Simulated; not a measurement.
# Pd4Pb2La4, PBE: a self-consistent calculation at fixed positions

Program: an electronic-structure code (development build), plane waves with its own PAW datasets. The cell matches entry 1532870 of the Crystallography Open Database, at 0.976 times its volume per atom.

## Input

Lengths are in Å, energies in eV and positions fractional. Keys for the starting density, mixing and convergence are left out.

```yaml
crystal:
  lattice:
    - [7.88588, 0.0, 0.0]
    - [0.0, 7.88588, 0.0]
    - [0.0, 0.0, 3.901433]
  atoms:
    - { symbol: Pd, position: [0.3767, 0.8767, 0.0] }
    - { symbol: Pd, position: [0.1233, 0.3767, 0.0] }
    - { symbol: Pd, position: [0.6233, 0.1233, 0.0] }
    - { symbol: Pd, position: [0.8767, 0.6233, 0.0] }
    - { symbol: Pb, position: [0.0, 0.0, 0.0] }
    - { symbol: Pb, position: [0.5, 0.5, 0.0] }
    - { symbol: La, position: [0.1778, 0.6778, 0.5] }
    - { symbol: La, position: [0.3222, 0.1778, 0.5] }
    - { symbol: La, position: [0.8222, 0.3222, 0.5] }
    - { symbol: La, position: [0.6778, 0.8222, 0.5] }
kpoints:
  mp_grid: { grid: [3, 3, 5], shift: [0.0, 0.0, 0.5] }
magnetization:
  spin_polarized: false
scf:
  occupations: { method: fermi_dirac, width: 0.0149 }
  lower_state_search: "off"
hamiltonian:
  pseudopotentials: { kind: paw }
  xc: pbe
basis:
  ecutwfc: 420
```

## Result

- Free energy: -76712.7648 eV per cell, -7671.2765 eV per atom (its zero depends on the PAW datasets)
- Energy extrapolated to zero smearing: -76712.7613 eV per cell
- Valence electrons: 144
- k-points at the start of the run: 9
- Spin: not polarised

Electrons near each atom are the smooth valence density's integral over a sphere (radii in Å: Pd 1.40, Pb 1.40, La 1.40). The spheres may overlap, only waves up to 11 Å⁻¹ are summed, and the values aren't ionic charges.

| Atom | Electrons |
|---|---|
| Pd 1 | 17.37 |
| Pd 2 | 17.37 |
| Pd 3 | 17.37 |
| Pd 4 | 17.37 |
| Pb 5 | 12.11 |
| Pb 6 | 12.11 |
| La 7 | 8.27 |
| La 8 | 8.27 |
| La 9 | 8.27 |
| La 10 | 8.27 |

Long-wave Fourier components of the smooth valence density, as its integral over the cell times exp(-iG·r), in electrons:

| h k l | d, Å | Re | Im |
|---|---|---|---|
| 1 1 0 | 5.576 | -15.5 | 0.00 |
| 1 -1 0 | 5.576 | -15.5 | 0.00 |
| 0 2 0 | 3.943 | 5.76 | 0.00 |
| 2 0 0 | 3.943 | 5.76 | 0.00 |
| 0 0 1 | 3.901 | 51.1 | 0.00 |
| 1 2 0 | 3.527 | 22.1 | 0.00 |
| 1 -2 0 | 3.527 | -22.1 | 0.00 |
| 2 1 0 | 3.527 | -22.1 | 0.00 |
| 2 -1 0 | 3.527 | 22.1 | 0.00 |
| 1 1 1 | 3.197 | -5.61 | 0.00 |
| 1 1 -1 | 3.197 | -5.61 | 0.00 |
| 1 -1 1 | 3.197 | -5.61 | 0.00 |
| 1 -1 -1 | 3.197 | -5.61 | 0.00 |
| 2 2 0 | 2.788 | 19.1 | 0.00 |

This state isn't known to be the ground state.
